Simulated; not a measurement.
# Al4, r2SCAN: a self-consistent calculation at fixed positions

Program: an electronic-structure code (development build), plane waves with its own PAW datasets. The cell is strained, with displaced atoms. It was generated, and needn't be a real material.

## Input

Lengths are in Å, energies in eV and positions fractional. Keys for the starting density, mixing and convergence are left out.

```yaml
crystal:
  lattice:
    - [-1.928122, 0.040301, 2.02914]
    - [2.023798, -4.136354, 2.044213]
    - [2.020388, 4.213547, 2.202008]
  atoms:
    - { symbol: Al, position: [0.028315, 0.006449, 0.010604] }
    - { symbol: Al, position: [0.009268, 0.53235, 0.523947] }
    - { symbol: Al, position: [0.498641, 0.01037, 0.510752] }
    - { symbol: Al, position: [0.468772, 0.490063, 0.013815] }
kpoints:
  mp_grid: { grid: [6, 4, 4], shift: [0.5, 0.5, 0.5] }
magnetization:
  spin_polarized: false
scf:
  occupations: { method: fermi_dirac }
  lower_state_search: "off"
hamiltonian:
  pseudopotentials: { kind: paw }
  xc: r2scan
basis:
  ecutwfc: 500
```

## Result

- Free energy: -2161.3319 eV per cell, -540.3330 eV per atom (its zero depends on the PAW datasets)
- Energy extrapolated to zero smearing: -2161.2963 eV per cell
- Valence electrons: 12
- k-points at the start of the run: 48
- Spin: not polarised

Electrons near each atom are the smooth valence density's integral over a sphere (radii in Å: Al 1.40). The spheres may overlap, only waves up to 11 Å⁻¹ are summed, and the values aren't ionic charges.

| Atom | Electrons |
|---|---|
| Al 1 | 2.07 |
| Al 2 | 2.07 |
| Al 3 | 2.06 |
| Al 4 | 2.07 |

Long-wave Fourier components of the smooth valence density, as its integral over the cell times exp(-iG·r), in electrons:

| h k l | d, Å | Re | Im |
|---|---|---|---|
| 0 0 1 | 4.851 | 0.01 | 0.11 |
| 0 1 0 | 4.737 | 0.03 | 0.05 |
| 0 1 -1 | 4.173 | 0.01 | -0.24 |
| 0 1 1 | 2.928 | -0.03 | -0.15 |
| 1 0 0 | 2.795 | 0.00 | -0.17 |
| 0 1 -2 | 2.538 | 0.00 | -0.02 |
| 0 2 -1 | 2.489 | 0.00 | 0.06 |
| 1 0 1 | 2.483 | 0.00 | -0.02 |
| 1 1 0 | 2.433 | 0.00 | 0.04 |
| 0 0 2 | 2.425 | 0.19 | -0.04 |
| 1 -1 1 | 2.352 | -0.04 | 0.00 |
| 1 1 -1 | 2.294 | -0.21 | -0.01 |
| 0 2 -2 | 2.086 | -0.54 | -0.03 |
| 1 1 1 | 2.073 | -0.56 | 0.09 |

This state isn't known to be the ground state.
